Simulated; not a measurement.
# Tl2P2S6, LDA with spin-orbit coupling: a self-consistent calculation at fixed positions

Program: an electronic-structure code (development build), plane waves with its own PAW datasets. The cell is a known structure type with other elements put in, then strained and with its atoms displaced. It was generated, and needn't be a real material.

## Input

Lengths are in Å, energies in eV and positions fractional. Keys for the starting density, mixing and convergence are left out.

```yaml
crystal:
  lattice:
    - [3.176612, 5.585499, -0.064526]
    - [-3.135306, 5.561651, -0.118062]
    - [-3.093193, 1.735895, 6.557092]
  atoms:
    - { symbol: Tl, position: [0.283128, 0.410438, 0.964761] }
    - { symbol: Tl, position: [0.703334, 0.643503, 0.026464] }
    - { symbol: P, position: [0.061278, 0.896814, 0.167454] }
    - { symbol: P, position: [0.96642, 0.085447, 0.810213] }
    - { symbol: S, position: [0.769896, 0.127758, 0.283391] }
    - { symbol: S, position: [0.057194, 0.550245, 0.247749] }
    - { symbol: S, position: [0.355016, 0.831041, 0.297857] }
    - { symbol: S, position: [0.266049, 0.881666, 0.726307] }
    - { symbol: S, position: [0.902072, 0.510033, 0.707136] }
    - { symbol: S, position: [0.625424, 0.105406, 0.752425] }
kpoints:
  mp_grid: { grid: [4, 4, 3], shift: [0.0, 0.0, 0.0] }
magnetization:
  noncollinear: true
  spin_orbit: true
scf:
  occupations: { method: fermi_dirac, width: 0.0139 }
hamiltonian:
  pseudopotentials: { kind: paw_fr }
  xc: lda
basis:
  ecutwfc: 420
```

## Result

- Free energy: -29030.6737 eV per cell, -2903.0674 eV per atom (its zero depends on the PAW datasets)
- Energy extrapolated to zero smearing: -29030.6723 eV per cell
- Valence electrons: 72
- k-points at the start of the run: 26
- Spin: spinor wavefunctions, with every site's spin moment under 0.01 μB

Electrons near each atom are the smooth valence density's integral over a sphere (radii in Å: Tl 1.40, P 1.39, S 1.32). The spheres may overlap, only waves up to 11 Å⁻¹ are summed, and the values aren't ionic charges.

| Atom | Electrons |
|---|---|
| Tl 1 | 11.30 |
| Tl 2 | 11.34 |
| P 3 | 5.48 |
| P 4 | 5.03 |
| S 5 | 5.19 |
| S 6 | 5.43 |
| S 7 | 5.50 |
| S 8 | 5.41 |
| S 9 | 5.12 |
| S 10 | 5.25 |

Long-wave Fourier components of the smooth valence density, as the integral over the cell of the density times exp(-iG·r), in electrons:

| h k l | d, Å | Re | Im |
|---|---|---|---|
| 0 0 1 | 6.611 | 20.7 | 0.91 |
| 1 1 0 | 5.410 | -2.65 | 0.94 |
| 1 0 0 | 5.307 | 3.55 | -0.18 |
| 0 1 1 | 5.234 | -5.42 | 2.96 |
| 0 1 0 | 4.856 | -5.85 | 5.27 |
| 1 0 -1 | 4.819 | -2.56 | 1.39 |
| 1 1 1 | 4.790 | -5.85 | 0.08 |
| 1 1 -1 | 3.766 | -6.76 | 4.78 |
| 1 0 1 | 3.683 | -1.90 | -1.64 |
| 0 1 2 | 3.619 | -9.74 | 2.18 |
| 0 0 2 | 3.305 | -5.01 | 0.95 |
| 0 1 -1 | 3.260 | -14.5 | 0.86 |
| 1 0 -2 | 3.221 | -11.5 | 2.06 |
| 2 1 0 | 3.212 | 7.00 | -2.49 |

This state isn't known to be the ground state.
